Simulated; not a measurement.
# Ba2Ag2Pt4, PBE: a self-consistent calculation at fixed positions

Program: an electronic-structure code (development build), plane waves with its own PAW datasets. The cell is a known structure type with other elements put in, then strained and with its atoms displaced. It was generated, and needn't be a real material.

## Input

Lengths are in Å, energies in eV and positions fractional. Keys for the starting density, mixing and convergence are left out.

```yaml
crystal:
  lattice:
    - [4.238084, 0.070919, 0.054098]
    - [0.079805, 4.814793, -0.019943]
    - [0.1199, -0.03928, 9.421349]
  atoms:
    - { symbol: Ba, position: [0.23509, 0.752716, 0.317765] }
    - { symbol: Ba, position: [0.764079, 0.248058, 0.677204] }
    - { symbol: Ag, position: [0.749401, 0.250431, 0.088941] }
    - { symbol: Ag, position: [0.257171, 0.74656, 0.907716] }
    - { symbol: Pt, position: [0.739443, 0.755322, 0.05373] }
    - { symbol: Pt, position: [0.259891, 0.258518, 0.946343] }
    - { symbol: Pt, position: [0.759257, 0.257316, 0.347665] }
    - { symbol: Pt, position: [0.271565, 0.745289, 0.647074] }
kpoints:
  mp_grid: { grid: [4, 4, 2], shift: [0.0, 0.0, 0.5] }
magnetization:
  spin_polarized: false
scf:
  occupations: { method: fermi_dirac }
  lower_state_search: "off"
hamiltonian:
  pseudopotentials: { kind: paw }
  xc: pbe
basis:
  ecutwfc: 420
```

## Result

- Free energy: -77170.2533 eV per cell, -9646.2817 eV per atom (its zero depends on the PAW datasets)
- Energy extrapolated to zero smearing: -77170.1821 eV per cell
- Valence electrons: 130
- k-points at the start of the run: 16
- Spin: not polarised

Electrons near each atom are the smooth valence density's integral over a sphere (radii in Å: Ba 1.40, Ag 1.40, Pt 1.40). The spheres may overlap, only waves up to 11 Å⁻¹ are summed, and the values aren't ionic charges.

| Atom | Electrons |
|---|---|
| Ba 1 | 7.41 |
| Ba 2 | 7.40 |
| Ag 3 | 18.63 |
| Ag 4 | 18.61 |
| Pt 5 | 17.16 |
| Pt 6 | 17.16 |
| Pt 7 | 16.99 |
| Pt 8 | 16.98 |

Long-wave Fourier components of the smooth valence density, as its integral over the cell times exp(-iG·r), in electrons:

| h k l | d, Å | Re | Im |
|---|---|---|---|
| 0 0 1 | 9.419 | 35.1 | -0.14 |
| 0 1 0 | 4.813 | -1.62 | 0.02 |
| 0 0 2 | 4.709 | 19.2 | -0.27 |
| 0 1 -1 | 4.301 | 19.7 | 0.01 |
| 0 1 1 | 4.270 | -19.8 | -0.77 |
| 1 0 0 | 4.235 | -2.58 | 0.11 |
| 1 0 1 | 3.900 | 34.9 | -2.09 |
| 1 0 -1 | 3.826 | -38.5 | 2.71 |
| 0 1 -2 | 3.381 | -7.04 | 1.09 |
| 0 1 2 | 3.351 | 6.76 | -1.01 |
| 1 1 0 | 3.233 | 34.2 | -1.78 |
| 1 0 2 | 3.190 | 20.5 | 1.61 |
| 0 0 3 | 3.140 | 37.2 | 1.30 |
| 1 -1 0 | 3.128 | -33.1 | 3.78 |

This state isn't known to be the ground state.
